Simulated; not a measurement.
# As6Sn8, PBE: a self-consistent calculation at fixed positions

Program: an electronic-structure code (development build), plane waves with its own PAW datasets. The cell is strained, with displaced atoms. It was generated, and needn't be a real material.

## Input

Lengths are in Å, energies in eV and positions fractional. Keys for the starting density, mixing and convergence are left out.

```yaml
crystal:
  lattice:
    - [1.34761, -5.92903, -3.476479]
    - [-0.030249, 2.068979, -3.516019]
    - [11.411734, 3.955083, 0.059506]
  atoms:
    - { symbol: As, position: [0.013274, 0.995242, 5.2e-05] }
    - { symbol: As, position: [0.487439, 0.513429, 0.011772] }
    - { symbol: Sn, position: [0.559263, 0.290195, 0.423777] }
    - { symbol: Sn, position: [0.069668, 0.750314, 0.425786] }
    - { symbol: Sn, position: [0.934626, 0.151506, 0.575999] }
    - { symbol: Sn, position: [0.447823, 0.71985, 0.570457] }
    - { symbol: Sn, position: [0.167612, 0.530684, 0.873839] }
    - { symbol: Sn, position: [0.620183, 0.040743, 0.842574] }
    - { symbol: Sn, position: [0.370209, 0.921399, 0.150971] }
    - { symbol: Sn, position: [0.871315, 0.401676, 0.13077] }
    - { symbol: As, position: [0.712111, 0.790308, 0.281289] }
    - { symbol: As, position: [0.231942, 0.397464, 0.313454] }
    - { symbol: As, position: [0.805998, 0.666986, 0.713461] }
    - { symbol: As, position: [0.262565, 0.073193, 0.723016] }
kpoints:
  mp_grid: { grid: [3, 5, 2], shift: [0.0, 0.0, 0.5] }
magnetization:
  spin_polarized: false
scf:
  occupations: { method: fermi_dirac }
  lower_state_search: "off"
hamiltonian:
  pseudopotentials: { kind: paw }
  xc: pbe
basis:
  ecutwfc: 420
```

## Result

- Free energy: -77329.4312 eV per cell, -5523.5308 eV per atom (its zero depends on the PAW datasets)
- Energy extrapolated to zero smearing: -77329.3374 eV per cell
- Valence electrons: 202
- k-points at the start of the run: 15
- Spin: not polarised

Electrons near each atom are the smooth valence density's integral over a sphere (radii in Å: As 1.40, Sn 1.40). The spheres may overlap, only waves up to 11 Å⁻¹ are summed, and the values aren't ionic charges.

| Atom | Electrons |
|---|---|
| As 1 | 14.03 |
| As 2 | 14.07 |
| Sn 3 | 12.36 |
| Sn 4 | 12.33 |
| Sn 5 | 12.29 |
| Sn 6 | 12.23 |
| Sn 7 | 12.23 |
| Sn 8 | 12.12 |
| Sn 9 | 12.18 |
| Sn 10 | 12.12 |
| As 11 | 13.98 |
| As 12 | 14.17 |
| As 13 | 14.03 |
| As 14 | 14.03 |

Long-wave Fourier components of the smooth valence density, as its integral over the cell times exp(-iG·r), in electrons:

| h k l | d, Å | Re | Im |
|---|---|---|---|
| 0 0 1 | 11.874 | 0.63 | -0.51 |
| 1 0 0 | 6.970 | -1.55 | -5.44 |
| 1 0 -1 | 6.287 | -0.23 | -6.43 |
| 0 0 2 | 5.937 | -0.90 | 2.37 |
| 1 0 1 | 5.768 | 0.43 | 1.93 |
| 1 0 -2 | 4.757 | -6.30 | -1.64 |
| 1 0 2 | 4.314 | 11.9 | -6.76 |
| 0 1 0 | 4.030 | 0.21 | 11.0 |
| 0 1 1 | 4.011 | -0.65 | 11.4 |
| 0 0 3 | 3.958 | 12.8 | -8.54 |
| 0 1 -1 | 3.648 | -0.32 | -16.1 |
| 0 1 2 | 3.605 | -2.01 | -17.0 |
| 1 0 -3 | 3.597 | 8.45 | -2.16 |
| 1 -1 -1 | 3.508 | -4.60 | 2.55 |

This state isn't known to be the ground state.
